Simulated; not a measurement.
# Tb2O2Br2, a composed functional: a self-consistent calculation at fixed positions

Program: an electronic-structure code (development build), plane waves with its own PAW datasets. The cell is a known structure type with other elements put in, then strained and with its atoms displaced. It was generated, and needn't be a real material.

## Input

Lengths are in Å, energies in eV and positions fractional. Keys for the starting density, mixing and convergence are left out.

```yaml
crystal:
  lattice:
    - [4.150585, 0.015549, -0.032596]
    - [0.015549, 4.125575, -0.022698]
    - [-0.059845, -0.041673, 7.551772]
  atoms:
    - { symbol: Tb, position: [0.235435, 0.216656, 0.170442] }
    - { symbol: Tb, position: [0.69382, 0.777856, 0.848955] }
    - { symbol: O, position: [0.698015, 0.30683, 0.003844] }
    - { symbol: O, position: [0.243706, 0.691015, 0.989695] }
    - { symbol: Br, position: [0.26303, 0.257697, 0.663767] }
    - { symbol: Br, position: [0.767997, 0.759394, 0.376893] }
kpoints:
  mp_grid: { grid: [4, 4, 3], shift: [0.0, 0.5, 0.5] }
magnetization:
  spin_polarized: false
scf:
  occupations: { method: fermi_dirac }
  lower_state_search: "off"
hamiltonian:
  pseudopotentials: { kind: paw }
  xc:
    exchange: { pbe: { weight: 1.0, kappa: 1.065, mu: 0.2413 } }
    correlation: pbesol
basis:
  ecutwfc: 420
```

## Result

- Free energy: -26729.6887 eV per cell, -4454.9481 eV per atom (its zero depends on the PAW datasets)
- Energy extrapolated to zero smearing: -26729.0933 eV per cell
- Valence electrons: 64
- k-points at the start of the run: 24
- Spin: not polarised

Electrons near each atom are the smooth valence density's integral over a sphere (radii in Å: Tb 1.40, O 0.95, Br 1.40). The spheres may overlap, only waves up to 11 Å⁻¹ are summed, and the values aren't ionic charges.

| Atom | Electrons |
|---|---|
| Tb 1 | 16.69 |
| Tb 2 | 16.80 |
| O 3 | 5.61 |
| O 4 | 5.62 |
| Br 5 | 6.11 |
| Br 6 | 6.09 |

Long-wave Fourier components of the smooth valence density, as its integral over the cell times exp(-iG·r), in electrons:

| h k l | d, Å | Re | Im |
|---|---|---|---|
| 0 0 1 | 7.551 | 22.3 | 0.12 |
| 1 0 0 | 4.150 | -4.96 | -1.10 |
| 0 1 0 | 4.125 | 1.67 | 0.05 |
| 0 0 2 | 3.775 | -3.13 | 2.29 |
| 1 0 -1 | 3.661 | 11.4 | 5.23 |
| 0 1 -1 | 3.637 | 15.1 | 1.51 |
| 1 0 1 | 3.613 | -18.6 | -5.39 |
| 0 1 1 | 3.604 | -17.1 | -0.35 |
| 1 1 0 | 2.937 | -19.0 | -2.93 |
| 1 -1 0 | 2.915 | 18.8 | 2.75 |
| 1 0 -2 | 2.815 | 22.7 | 7.54 |
| 0 1 -2 | 2.800 | 20.0 | 3.48 |
| 1 0 2 | 2.771 | -23.2 | -0.26 |
| 0 1 2 | 2.770 | -29.4 | 3.50 |

This state isn't known to be the ground state.
